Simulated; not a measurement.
# Pd2LaSi2, r2SCAN +U: a self-consistent calculation at fixed positions

Program: an electronic-structure code (development build), plane waves with its own PAW datasets. The cell is a known structure type with other elements put in, at an estimated volume. It was generated, and needn't be a real material.

## Input

Lengths are in Å, energies in eV and positions fractional. Keys for the starting density, mixing and convergence are left out.

```yaml
crystal:
  lattice:
    - [0.0, 4.218596, 0.0]
    - [4.218596, 0.0, 0.0]
    - [2.109298, 2.109298, -4.963851]
  atoms:
    - { symbol: Pd, position: [0.75, 0.25, 0.5] }
    - { symbol: Pd, position: [0.25, 0.75, 0.5] }
    - { symbol: La, position: [0.0, 0.0, 0.0] }
    - { symbol: Si, position: [0.375, 0.375, 0.25] }
    - { symbol: Si, position: [0.625, 0.625, 0.75] }
kpoints:
  mp_grid: { grid: [5, 5, 4], shift: [0.5, 0.5, 0.0] }
magnetization:
  spin_polarized: false
scf:
  occupations: { method: fermi_dirac }
  lower_state_search: "off"
hamiltonian:
  pseudopotentials: { kind: paw }
  xc: r2scan
  hubbard:
    projectors: all-electron-ortho-atomic
    sites: [{ species: La, l: d, u_eff: 2.82 }]
basis:
  ecutwfc: 500
```

## Result

- Free energy: -21516.5923 eV per cell, -4303.3185 eV per atom (its zero depends on the PAW datasets)
- Energy extrapolated to zero smearing: -21516.5423 eV per cell
- Valence electrons: 55
- k-points at the start of the run: 33
- Spin: not polarised

Electrons near each atom are the smooth valence density's integral over a sphere (radii in Å: Pd 1.40, La 1.40, Si 1.40). The spheres may overlap, only waves up to 11 Å⁻¹ are summed, and the values aren't ionic charges.

| Atom | Electrons |
|---|---|
| Pd 1 | 17.63 |
| Pd 2 | 17.63 |
| La 3 | 8.17 |
| Si 4 | 3.70 |
| Si 5 | 3.70 |

Eigenvalues of the Hubbard occupation matrices (for one spin):

- La 3 5d: 0.14 0.19 0.22 0.27 0.27

Long-wave Fourier components of the smooth valence density, as its integral over the cell times exp(-iG·r), in electrons:

| h k l | d, Å | Re | Im |
|---|---|---|---|
| 0 0 1 | 4.964 | -23.2 | 0.00 |
| 0 1 0 | 3.883 | 3.00 | 0.00 |
| 0 1 1 | 3.883 | 3.00 | 0.00 |
| 1 0 0 | 3.883 | 3.00 | 0.00 |
| 1 0 1 | 3.883 | 3.00 | 0.00 |
| 1 1 1 | 2.983 | -17.2 | 0.00 |
| 1 -1 0 | 2.983 | -17.2 | 0.00 |
| 0 1 2 | 2.604 | 3.91 | 0.00 |
| 0 1 -1 | 2.604 | 3.90 | 0.00 |
| 1 0 2 | 2.604 | 3.91 | 0.00 |
| 1 0 -1 | 2.604 | 3.90 | 0.00 |
| 1 1 0 | 2.557 | 23.1 | 0.00 |
| 1 1 2 | 2.557 | 23.1 | 0.00 |
| 1 -1 1 | 2.557 | 23.1 | 0.00 |

This state isn't known to be the ground state.
